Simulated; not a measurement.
# Mo6Tl2Ag6, r2SCAN: a self-consistent calculation at fixed positions

Program: an electronic-structure code (development build), plane waves with its own PAW datasets. The cell is a known structure type with other elements put in, at an estimated volume. It was generated, and needn't be a real material.

## Input

Lengths are in Å, energies in eV and positions fractional. Keys for the starting density, mixing and convergence are left out.

```yaml
crystal:
  lattice:
    - [8.63048, 0.0, 0.0]
    - [-4.31524, 7.474218, 0.0]
    - [0.0, 0.0, 4.195322]
  atoms:
    - { symbol: Mo, position: [0.176, 0.138, 0.25] }
    - { symbol: Mo, position: [0.038, 0.176, 0.75] }
    - { symbol: Mo, position: [0.862, 0.038, 0.25] }
    - { symbol: Mo, position: [0.824, 0.862, 0.75] }
    - { symbol: Mo, position: [0.962, 0.824, 0.25] }
    - { symbol: Mo, position: [0.138, 0.962, 0.75] }
    - { symbol: Tl, position: [0.6667, 0.3333, 0.25] }
    - { symbol: Tl, position: [0.3334, 0.6667, 0.75] }
    - { symbol: Ag, position: [0.068, 0.369, 0.25] }
    - { symbol: Ag, position: [0.699, 0.068, 0.75] }
    - { symbol: Ag, position: [0.631, 0.699, 0.25] }
    - { symbol: Ag, position: [0.932, 0.631, 0.75] }
    - { symbol: Ag, position: [0.301, 0.932, 0.25] }
    - { symbol: Ag, position: [0.369, 0.301, 0.75] }
kpoints:
  mp_grid: { grid: [3, 3, 4], shift: [0.0, 0.0, 0.0] }
magnetization:
  spin_polarized: false
scf:
  occupations: { method: gaussian, width: 0.0195 }
  lower_state_search: "off"
hamiltonian:
  pseudopotentials: { kind: paw }
  xc: r2scan
basis:
  ecutwfc: 500
```

## Result

- Free energy: -98330.8143 eV per cell, -7023.6296 eV per atom (its zero depends on the PAW datasets)
- Energy extrapolated to zero smearing: -98330.8128 eV per cell
- Valence electrons: 224
- k-points at the start of the run: 15
- Spin: not polarised

Electrons near each atom are the smooth valence density's integral over a sphere (radii in Å: Mo 1.40, Tl 1.40, Ag 1.40). The spheres may overlap, only waves up to 11 Å⁻¹ are summed, and the values aren't ionic charges.

| Atom | Electrons |
|---|---|
| Mo 1 | 13.71 |
| Mo 2 | 13.71 |
| Mo 3 | 13.71 |
| Mo 4 | 13.71 |
| Mo 5 | 13.71 |
| Mo 6 | 13.71 |
| Tl 7 | 11.22 |
| Tl 8 | 11.22 |
| Ag 9 | 18.35 |
| Ag 10 | 18.35 |
| Ag 11 | 18.35 |
| Ag 12 | 18.35 |
| Ag 13 | 18.35 |
| Ag 14 | 18.35 |

Long-wave Fourier components of the smooth valence density, as its integral over the cell times exp(-iG·r), in electrons:

| h k l | d, Å | Re | Im |
|---|---|---|---|
| 0 1 0 | 7.474 | 37.6 | 0.00 |
| 1 0 0 | 7.474 | 37.6 | 0.00 |
| 1 -1 0 | 7.474 | 37.6 | 0.00 |
| 1 1 0 | 4.315 | -7.76 | -0.01 |
| 1 -2 0 | 4.315 | -7.76 | -0.01 |
| 2 -1 0 | 4.315 | -7.76 | -0.01 |
| 0 2 0 | 3.737 | -12.3 | 0.00 |
| 2 0 0 | 3.737 | -12.3 | 0.01 |
| 2 -2 0 | 3.737 | -12.3 | 0.01 |
| 0 1 1 | 3.658 | 1.60 | 0.00 |
| 0 1 -1 | 3.658 | -1.60 | 0.00 |
| 1 0 1 | 3.658 | -1.60 | 0.00 |
| 1 0 -1 | 3.658 | 1.60 | 0.00 |
| 1 -1 1 | 3.658 | 1.60 | 0.00 |

This state isn't known to be the ground state.
